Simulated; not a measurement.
# Si2Ba2, PBE: a self-consistent calculation at fixed positions

Program: an electronic-structure code (development build), plane waves with its own PAW datasets. The cell is strained, with displaced atoms. It was generated, and needn't be a real material.

## Input

Lengths are in Å, energies in eV and positions fractional. Keys for the starting density, mixing and convergence are left out.

```yaml
crystal:
  lattice:
    - [5.076984, -0.002328, -0.029461]
    - [2.541263, -6.068341, -0.055614]
    - [0.023915, -0.02788, -4.083625]
  atoms:
    - { symbol: Si, position: [0.522846, 0.912432, 0.256761] }
    - { symbol: Si, position: [0.45573, 0.100694, 0.736931] }
    - { symbol: Ba, position: [0.866372, 0.278371, 0.197349] }
    - { symbol: Ba, position: [0.151118, 0.679677, 0.767634] }
kpoints:
  mp_grid: { grid: [4, 3, 5], shift: [0.5, 0.0, 0.0] }
magnetization:
  spin_polarized: false
scf:
  occupations: { method: fermi_dirac }
  lower_state_search: "off"
hamiltonian:
  pseudopotentials: { kind: paw }
  xc: pbe
basis:
  ecutwfc: 420
```

## Result

- Free energy: -13172.1394 eV per cell, -3293.0348 eV per atom (its zero depends on the PAW datasets)
- Energy extrapolated to zero smearing: -13172.1015 eV per cell
- Valence electrons: 28
- k-points at the start of the run: 30
- Spin: not polarised

Electrons near each atom are the smooth valence density's integral over a sphere (radii in Å: Si 1.40, Ba 1.40). The spheres may overlap, only waves up to 11 Å⁻¹ are summed, and the values aren't ionic charges.

| Atom | Electrons |
|---|---|
| Si 1 | 3.34 |
| Si 2 | 3.36 |
| Ba 3 | 7.41 |
| Ba 4 | 7.39 |

Long-wave Fourier components of the smooth valence density, as its integral over the cell times exp(-iG·r), in electrons:

| h k l | d, Å | Re | Im |
|---|---|---|---|
| 0 1 0 | 6.067 | 0.66 | -0.81 |
| 1 1 0 | 4.685 | 2.17 | 0.38 |
| 1 0 0 | 4.682 | 2.84 | -0.74 |
| 0 0 1 | 4.083 | 2.02 | 0.24 |
| 0 1 1 | 3.409 | -6.39 | -2.04 |
| 0 1 -1 | 3.366 | 5.16 | 0.28 |
| 1 2 0 | 3.165 | -8.36 | -1.46 |
| 1 -1 0 | 3.162 | -8.47 | 1.09 |
| 1 1 1 | 3.103 | -5.82 | -0.98 |
| 1 0 1 | 3.086 | 7.16 | 0.41 |
| 1 0 -1 | 3.069 | -4.80 | 0.71 |
| 1 1 -1 | 3.054 | 7.69 | -0.20 |
| 0 2 0 | 3.033 | -4.92 | -1.55 |
| 2 1 0 | 2.538 | 5.61 | 0.20 |

This state isn't known to be the ground state.
